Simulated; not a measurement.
# O8Cl2Bi3Dy2, PBE +U: a self-consistent calculation at fixed positions

Program: an electronic-structure code (development build), plane waves with its own PAW datasets. The cell is a crystal's, with a point defect. It was generated, and needn't be a real material.

## Input

Lengths are in Å, energies in eV and positions fractional. Keys for the starting density, mixing and convergence are left out.

```yaml
crystal:
  lattice:
    - [7.743488, -0.018419, 0.039091]
    - [-0.009209, 3.849931, -0.01826]
    - [0.045084, -0.042119, 8.968826]
  atoms:
    - { symbol: O, position: [0.263649, 0.996125, 0.855785] }
    - { symbol: O, position: [0.750394, 0.992038, 0.863949] }
    - { symbol: O, position: [0.010255, 0.485741, 0.871641] }
    - { symbol: O, position: [0.493691, 0.511415, 0.863066] }
    - { symbol: O, position: [0.237971, 0.992824, 0.171735] }
    - { symbol: O, position: [0.752015, 0.987119, 0.179153] }
    - { symbol: O, position: [0.98398, 0.534801, 0.19308] }
    - { symbol: O, position: [0.479378, 0.55738, 0.155656] }
    - { symbol: Cl, position: [0.987373, 0.055041, 0.501092] }
    - { symbol: Cl, position: [0.484715, 0.016636, 0.505647] }
    - { symbol: Bi, position: [0.227909, 0.500593, 0.698202] }
    - { symbol: Bi, position: [0.762542, 0.510616, 0.729513] }
    - { symbol: Bi, position: [0.262849, 0.484678, 0.292914] }
    - { symbol: Dy, position: [0.998815, 0.997878, 0.992357], spin: 5.0 }
    - { symbol: Dy, position: [0.511162, 0.011563, 0.983178], spin: -5.0 }
kpoints:
  mp_grid: { grid: [3, 5, 2], shift: [0.0, 0.5, 0.0] }
magnetization:
  spin_polarized: true
scf:
  occupations: { method: fermi_dirac }
hamiltonian:
  pseudopotentials: { kind: paw }
  xc: pbe
  hubbard:
    sites: [{ species: Dy, l: f, u_eff: 3.53 }]
    projectors: all-electron-ortho-atomic
basis:
  ecutwfc: 420
```

## Result

- Free energy: -65100.6379 eV per cell, -4340.0425 eV per atom (its zero depends on the PAW datasets)
- Energy extrapolated to zero smearing: -65100.5512 eV per cell
- Valence electrons: 147
- k-points at the start of the run: 16
- Spin: collinear
- Total spin moment of the cell: about -3.0 μB

Electrons near each atom are the smooth valence density's integral over a sphere (radii in Å: O 0.95, Cl 1.28, Bi 1.40, Dy 1.40). The spheres may overlap, only waves up to 11 Å⁻¹ are summed, and the values aren't ionic charges. The spin moments are the program's own, from other spheres that don't overlap.

| Atom | Electrons | Spin moment, μB |
|---|---|---|
| O 1 | 5.64 | -0.02 |
| O 2 | 5.76 | -0.01 |
| O 3 | 5.73 | -0.01 |
| O 4 | 5.67 | -0.04 |
| O 5 | 5.62 | -0.24 |
| O 6 | 5.23 | -1.27 |
| O 7 | 5.38 | -0.77 |
| O 8 | 5.56 | -0.40 |
| Cl 9 | 6.14 | -0.01 |
| Cl 10 | 6.15 | -0.02 |
| Bi 11 | 12.52 | 0.00 |
| Bi 12 | 12.63 | 0.00 |
| Bi 13 | 12.79 | -0.01 |
| Dy 14 | 17.84 | 4.87 |
| Dy 15 | 17.94 | -4.91 |

Long-wave Fourier components of the smooth valence density, as its integral over the cell times exp(-iG·r), in electrons:

| h k l | d, Å | Re | Im |
|---|---|---|---|
| 0 0 1 | 8.968 | 40.2 | 13.2 |
| 1 0 0 | 7.743 | 1.80 | -12.5 |
| 1 0 1 | 5.890 | -13.0 | 6.93 |
| 1 0 -1 | 5.832 | 10.3 | 5.57 |
| 0 0 2 | 4.484 | -2.24 | 5.01 |
| 1 0 2 | 3.897 | -1.19 | 5.46 |
| 2 0 0 | 3.872 | 9.60 | 2.56 |
| 1 0 -2 | 3.864 | -3.42 | 9.78 |
| 0 1 0 | 3.850 | 9.51 | 0.63 |
| 2 0 1 | 3.567 | 29.4 | -8.16 |
| 0 1 -1 | 3.550 | 24.4 | 9.58 |
| 2 0 -1 | 3.542 | 22.6 | 4.31 |
| 0 1 1 | 3.526 | 27.2 | -3.48 |
| 1 -1 0 | 3.454 | -0.03 | 11.4 |

This state isn't known to be the ground state. An open f shell has many self-consistent states, and a run often ends in a higher one.
